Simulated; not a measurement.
# Co2C2O6, r2SCAN: a self-consistent calculation at fixed positions

Program: an electronic-structure code (development build), plane waves with its own PAW datasets. The cell is a known structure type with other elements put in, at an estimated volume. It was generated, and needn't be a real material.

## Input

Lengths are in Å, energies in eV and positions fractional. Keys for the starting density, mixing and convergence are left out.

```yaml
crystal:
  lattice:
    - [4.62053057, 0.0, 0.0]
    - [-2.31026478, 4.001498, 0.0]
    - [0.0, -2.66766197, 4.81911245]
  atoms:
    - { symbol: Co, position: [0.0, 0.0, 0.0] }
    - { symbol: Co, position: [0.5, 0.0, 0.5] }
    - { symbol: C, position: [0.25, 0.5, 0.75] }
    - { symbol: C, position: [0.75, 0.5, 0.25] }
    - { symbol: O, position: [0.5264, 0.5, 0.75] }
    - { symbol: O, position: [0.25, 0.7764, 0.75] }
    - { symbol: O, position: [0.9736, 0.2236, 0.75] }
    - { symbol: O, position: [0.4736, 0.5, 0.25] }
    - { symbol: O, position: [0.75, 0.2236, 0.25] }
    - { symbol: O, position: [0.0264, 0.7764, 0.25] }
kpoints:
  mp_grid: { grid: [5, 5, 4], shift: [0.0, 0.5, 0.5] }
magnetization:
  spin_polarized: false
scf:
  occupations: { method: gaussian, width: 0.0313 }
  lower_state_search: "off"
hamiltonian:
  pseudopotentials: { kind: paw }
  xc: r2scan
basis:
  ecutwfc: 500
```

## Result

- Free energy: -14173.1471 eV per cell, -1417.3147 eV per atom (its zero depends on the PAW datasets)
- Energy extrapolated to zero smearing: -14173.1441 eV per cell
- Valence electrons: 78
- k-points at the start of the run: 30
- Spin: not polarised

Electrons near each atom are the smooth valence density's integral over a sphere (radii in Å: Co 1.39, C 1.06, O 0.95). The spheres may overlap, only waves up to 11 Å⁻¹ are summed, and the values aren't ionic charges.

| Atom | Electrons |
|---|---|
| Co 1 | 16.58 |
| Co 2 | 16.58 |
| C 3 | 6.04 |
| C 4 | 6.04 |
| O 5 | 6.02 |
| O 6 | 6.02 |
| O 7 | 6.02 |
| O 8 | 6.02 |
| O 9 | 6.02 |
| O 10 | 6.02 |

Long-wave Fourier components of the smooth valence density, as its integral over the cell times exp(-iG·r), in electrons:

| h k l | d, Å | Re | Im |
|---|---|---|---|
| 1 0 -1 | 3.501 | 15.7 | 0.00 |
| 1 -1 1 | 3.501 | 15.7 | 0.00 |
| 0 1 0 | 3.501 | 15.7 | 0.00 |
| 0 1 -2 | 2.682 | 32.5 | 0.00 |
| 1 0 1 | 2.682 | 32.5 | 0.00 |
| 1 -1 -1 | 2.682 | 32.5 | 0.00 |
| 0 0 2 | 2.410 | -3.43 | 0.00 |
| 2 -1 0 | 2.310 | 15.1 | 0.00 |
| 1 1 -1 | 2.310 | 15.1 | 0.00 |
| 1 -2 1 | 2.310 | 15.1 | 0.00 |
| 2 -1 1 | 2.083 | -14.7 | 0.00 |
| 2 -1 -1 | 2.083 | 14.7 | 0.00 |
| 1 1 0 | 2.083 | 14.7 | 0.00 |
| 1 1 -2 | 2.083 | -14.7 | 0.00 |

This state isn't known to be the ground state.
